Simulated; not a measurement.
# IGd, a composed functional: a self-consistent calculation at fixed positions

Program: an electronic-structure code (development build), plane waves with its own PAW datasets. The system is an isolated atom, molecule or cluster in a periodic box.

## Input

Lengths are in Å, energies in eV and positions fractional. Keys for the starting density, mixing and convergence are left out.

```yaml
crystal:
  lattice:
    - [13.571121, 0.0, 0.0]
    - [0.0, 12.807153, 0.0]
    - [0.0, 0.0, 9.008051]
  atoms:
    - { symbol: I, position: [0.0222, 0.471558, 0.137963] }
    - { symbol: Gd, position: [0.89596, 0.248273, 0.175535] }
kpoints:
  mp_grid: { grid: [1, 1, 1], shift: [0.0, 0.0, 0.0] }
magnetization:
  spin_polarized: false
scf:
  occupations: { method: fermi_dirac }
  lower_state_search: standard
hamiltonian:
  pseudopotentials: { kind: paw }
  xc: { exchange: r2scan, correlation: pbesol }
basis:
  ecutwfc: 500
```

## Result

- Free energy: -16886.6638 eV per cell, -8443.3319 eV per atom (its zero depends on the PAW datasets)
- Energy extrapolated to zero smearing: -16886.5885 eV per cell
- Valence electrons: 35
- k-points at the start of the run: 1
- Spin: not polarised

Electrons near each atom are the smooth valence density's integral over a sphere (radii in Å: I 1.40, Gd 1.40). The spheres may overlap, only waves up to 11 Å⁻¹ are summed, and the values aren't ionic charges.

| Atom | Electrons |
|---|---|
| I 1 | 15.07 |
| Gd 2 | 15.74 |

Long-wave Fourier components of the smooth valence density, as its integral over the cell times exp(-iG·r), in electrons:

| h k l | d, Å | Re | Im |
|---|---|---|---|
| 1 0 0 | 13.571 | 30.2 | 7.98 |
| 0 1 0 | 12.807 | -16.4 | -19.9 |
| 1 1 0 | 9.314 | -6.28 | -13.5 |
| 1 -1 0 | 9.314 | -25.3 | 18.2 |
| 0 0 1 | 9.008 | 17.8 | -26.9 |
| 1 0 1 | 7.505 | 22.6 | -20.1 |
| 1 0 -1 | 7.505 | 8.83 | 26.0 |
| 0 1 1 | 7.368 | -26.1 | 2.71 |
| 0 1 -1 | 7.368 | 6.23 | -20.5 |
| 2 0 0 | 6.786 | 18.8 | 10.7 |
| 1 1 1 | 6.475 | -16.8 | -2.63 |
| 1 1 -1 | 6.475 | 5.57 | -9.07 |
| 1 -1 1 | 6.475 | 1.08 | 27.8 |
| 1 -1 -1 | 6.475 | -28.0 | -10.6 |

This state isn't known to be the ground state.
